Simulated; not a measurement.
# Li4Zn4P4, r2SCAN: a self-consistent calculation at fixed positions

Program: an electronic-structure code (development build), plane waves with its own PAW datasets. The cell is strained, with displaced atoms. It was generated, and needn't be a real material.

## Input

Lengths are in Å, energies in eV and positions fractional. Keys for the starting density, mixing and convergence are left out.

```yaml
crystal:
  lattice:
    - [-2.922752, 5.787718, 2.859105]
    - [2.986575, -2.936766, 5.867846]
    - [2.957349, 2.910434, 0.001447]
  atoms:
    - { symbol: Li, position: [0.367179, 0.547472, 0.312161] }
    - { symbol: Li, position: [0.375574, 0.09144, 0.842848] }
    - { symbol: Li, position: [0.863757, 0.314081, 0.041981] }
    - { symbol: Li, position: [0.872772, 0.823604, 0.532884] }
    - { symbol: Zn, position: [0.116255, 0.186184, 0.453094] }
    - { symbol: Zn, position: [0.115174, 0.68753, 0.94183] }
    - { symbol: Zn, position: [0.632496, 0.939057, 0.191078] }
    - { symbol: Zn, position: [0.620921, 0.441972, 0.704732] }
    - { symbol: P, position: [0.015126, 0.992362, 0.991281] }
    - { symbol: P, position: [0.003073, 0.523028, 0.489905] }
    - { symbol: P, position: [0.486339, 0.729732, 0.769253] }
    - { symbol: P, position: [0.503475, 0.24899, 0.289385] }
kpoints:
  mp_grid: { grid: [3, 3, 5], shift: [0.0, 0.5, 0.0] }
magnetization:
  spin_polarized: false
scf:
  occupations: { method: gaussian, width: 0.0124 }
  lower_state_search: "off"
hamiltonian:
  pseudopotentials: { kind: paw }
  xc: r2scan
basis:
  ecutwfc: 500
```

## Result

- Free energy: -17167.0180 eV per cell, -1430.5848 eV per atom (its zero depends on the PAW datasets)
- Energy extrapolated to zero smearing: -17167.0180 eV per cell
- Valence electrons: 80
- k-points at the start of the run: 23
- Spin: not polarised

Electrons near each atom are the smooth valence density's integral over a sphere (radii in Å: Li 1.40, Zn 1.40, P 1.39). The spheres may overlap, only waves up to 11 Å⁻¹ are summed, and the values aren't ionic charges.

| Atom | Electrons |
|---|---|
| Li 1 | 2.94 |
| Li 2 | 2.92 |
| Li 3 | 2.81 |
| Li 4 | 2.91 |
| Zn 5 | 11.18 |
| Zn 6 | 11.38 |
| Zn 7 | 11.13 |
| Zn 8 | 11.29 |
| P 9 | 4.65 |
| P 10 | 4.62 |
| P 11 | 4.59 |
| P 12 | 4.64 |

Long-wave Fourier components of the smooth valence density, as the integral over the cell of the density times exp(-iG·r), in electrons:

| h k l | d, Å | Re | Im |
|---|---|---|---|
| 0 1 0 | 7.084 | -0.65 | 0.32 |
| 1 0 0 | 6.687 | 0.93 | 0.41 |
| 1 -1 0 | 5.386 | 1.50 | -0.94 |
| 1 1 0 | 4.467 | 1.00 | 1.72 |
| 0 0 1 | 3.977 | 0.51 | 0.61 |
| 1 0 1 | 3.948 | 0.33 | 0.24 |
| 0 1 1 | 3.563 | 0.32 | -0.48 |
| 0 2 0 | 3.542 | 0.42 | -1.67 |
| 1 -1 1 | 3.521 | 0.05 | -0.16 |
| 1 -2 0 | 3.402 | 8.75 | 27.8 |
| 1 1 1 | 3.381 | 11.1 | 27.4 |
| 0 1 -1 | 3.379 | 6.43 | 28.6 |
| 2 0 0 | 3.343 | 10.1 | -27.9 |
| 2 -1 0 | 3.266 | -1.47 | -0.60 |

This state isn't known to be the ground state.
